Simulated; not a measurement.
# BaZn2P2F2, PBE0: a self-consistent calculation at fixed positions

Program: an electronic-structure code (development build), plane waves with its own PAW datasets. The cell is a crystal's, with a point defect. It was generated, and needn't be a real material.

## Input

Lengths are in Å, energies in eV and positions fractional. Keys for the starting density, mixing and convergence are left out.

```yaml
crystal:
  lattice:
    - [4.292236, -0.011091, -0.007541]
    - [-0.011091, 4.286313, 0.013824]
    - [-0.017158, 0.031456, 9.745886]
  atoms:
    - { symbol: Ba, position: [0.766695, 0.750384, 0.682629] }
    - { symbol: Zn, position: [0.242434, 0.739424, 0.008933] }
    - { symbol: Zn, position: [0.738234, 0.251328, 0.027733] }
    - { symbol: P, position: [0.703327, 0.695832, 0.144833] }
    - { symbol: P, position: [0.194283, 0.243574, 0.847118] }
    - { symbol: F, position: [0.280316, 0.720954, 0.514396] }
    - { symbol: F, position: [0.741854, 0.273729, 0.481861] }
kpoints:
  mp_grid: { grid: [3, 3, 1], shift: [0, 0, 0] }
magnetization:
  spin_polarized: false
scf:
  occupations: { method: fermi_dirac }
hamiltonian:
  pseudopotentials: { kind: paw }
  xc: pbe0
basis:
  ecutwfc: 420
```

## Result

The hybrid ran on the mesh above. Its free energy and density were then corrected to a 4×4×2 mesh, by adding the change that a PBE run showed between the two meshes.

- Free energy: -15719.8581 eV per cell, -2245.6940 eV per atom (its zero depends on the PAW datasets)
- Valence electrons: 58
- k-points at the start of the run: 5
- Spin: not polarised

Electrons near each atom are the smooth valence density's integral over a sphere (radii in Å: Ba 1.40, Zn 1.40, P 1.39, F 0.96). The spheres may overlap, only waves up to 11 Å⁻¹ are summed, and the values aren't ionic charges.

| Atom | Electrons |
|---|---|
| Ba 1 | 7.30 |
| Zn 2 | 11.15 |
| Zn 3 | 11.22 |
| P 4 | 4.28 |
| P 5 | 4.26 |
| F 6 | 6.62 |
| F 7 | 6.57 |

Long-wave Fourier components of the smooth valence density, as its integral over the cell times exp(-iG·r), in electrons:

| h k l | d, Å | Re | Im |
|---|---|---|---|
| 0 0 1 | 9.746 | 10.5 | 5.25 |
| 0 0 2 | 4.873 | 26.7 | -8.78 |
| 1 0 0 | 4.292 | -0.98 | 5.52 |
| 0 1 0 | 4.286 | -3.69 | 5.24 |
| 1 0 -1 | 3.933 | -0.81 | -3.98 |
| 0 1 1 | 3.933 | -1.98 | -1.04 |
| 1 0 1 | 3.923 | 2.95 | -0.17 |
| 0 1 -1 | 3.914 | 3.58 | -2.71 |
| 0 0 3 | 3.249 | 5.15 | -7.88 |
| 0 1 2 | 3.229 | 4.57 | -0.97 |
| 1 0 -2 | 3.227 | -8.29 | -4.13 |
| 1 0 2 | 3.215 | 4.15 | -1.55 |
| 0 1 -2 | 3.208 | -9.39 | -2.68 |
| 1 -1 0 | 3.041 | -20.6 | 0.51 |

This state isn't known to be the ground state.
